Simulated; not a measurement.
# Pr2O6Al2, PBE: a self-consistent calculation at fixed positions

Program: an electronic-structure code (development build), plane waves with its own PAW datasets. The cell is strained, with displaced atoms. It was generated, and needn't be a real material.

## Input

Lengths are in Å, energies in eV and positions fractional. Keys for the starting density, mixing and convergence are left out.

```yaml
crystal:
  lattice:
    - [2.737462, 1.540359, 4.348766]
    - [-2.689471, 1.438143, 4.355547]
    - [-0.064526, -3.070621, 4.384875]
  atoms:
    - { symbol: Pr, position: [0.241314, 0.266319, 0.224399] }
    - { symbol: Pr, position: [0.721397, 0.770296, 0.732452] }
    - { symbol: O, position: [0.789665, 0.705427, 0.240033] }
    - { symbol: O, position: [0.257456, 0.792072, 0.711055] }
    - { symbol: O, position: [0.677855, 0.239193, 0.817264] }
    - { symbol: O, position: [0.206191, 0.30476, 0.745722] }
    - { symbol: O, position: [0.739493, 0.211672, 0.291684] }
    - { symbol: O, position: [0.288083, 0.769124, 0.198597] }
    - { symbol: Al, position: [0.002179, 0.014943, 0.992933] }
    - { symbol: Al, position: [0.48115, 0.520276, 0.517515] }
kpoints:
  mp_grid: { grid: [4, 4, 4], shift: [0.5, 0.0, 0.0] }
magnetization:
  spin_polarized: true
scf:
  occupations: { method: fermi_dirac, width: 0.0236 }
hamiltonian:
  pseudopotentials: { kind: paw }
  xc: pbe
basis:
  ecutwfc: 420
```

## Result

- Free energy: -18365.3494 eV per cell, -1836.5349 eV per atom (its zero depends on the PAW datasets)
- Energy extrapolated to zero smearing: -18365.3481 eV per cell
- Valence electrons: 68
- k-points at the start of the run: 32
- Spin: collinear
- Total spin moment of the cell: about 4.0 μB

Electrons near each atom are the smooth valence density's integral over a sphere (radii in Å: Pr 1.40, O 0.95, Al 1.40). The spheres may overlap, only waves up to 11 Å⁻¹ are summed, and the values aren't ionic charges. The spin moments are the program's own, from other spheres that don't overlap.

| Atom | Electrons | Spin moment, μB |
|---|---|---|
| Pr 1 | 10.46 | 1.87 |
| Pr 2 | 10.45 | 1.89 |
| O 3 | 5.79 | -0.01 |
| O 4 | 5.82 | -0.01 |
| O 5 | 5.81 | -0.01 |
| O 6 | 5.83 | -0.01 |
| O 7 | 5.77 | -0.02 |
| O 8 | 5.80 | -0.01 |
| Al 9 | 3.86 | 0.00 |
| Al 10 | 4.08 | 0.00 |

Long-wave Fourier components of the smooth valence density, as the integral over the cell of the density times exp(-iG·r), in electrons:

| h k l | d, Å | Re | Im |
|---|---|---|---|
| 1 0 0 | 4.445 | -2.51 | -0.65 |
| 1 1 1 | 4.363 | -0.44 | 0.06 |
| 0 0 1 | 4.323 | 1.83 | 0.04 |
| 0 1 0 | 4.320 | 0.59 | 0.08 |
| 0 1 1 | 3.856 | -3.75 | -1.04 |
| 1 0 1 | 3.764 | -2.64 | -3.70 |
| 1 1 0 | 3.715 | -4.04 | 0.77 |
| 1 -1 0 | 2.712 | 0.59 | 1.38 |
| 1 0 -1 | 2.695 | 0.20 | 1.00 |
| 2 1 1 | 2.682 | 2.15 | 0.96 |
| 1 1 2 | 2.676 | 1.77 | 3.37 |
| 1 2 1 | 2.657 | 2.38 | 0.35 |
| 0 1 -1 | 2.608 | 1.22 | -1.87 |
| 1 -1 -1 | 2.337 | 1.03 | -0.74 |

This state isn't known to be the ground state. An open f shell has many self-consistent states, and a run often ends in a higher one.
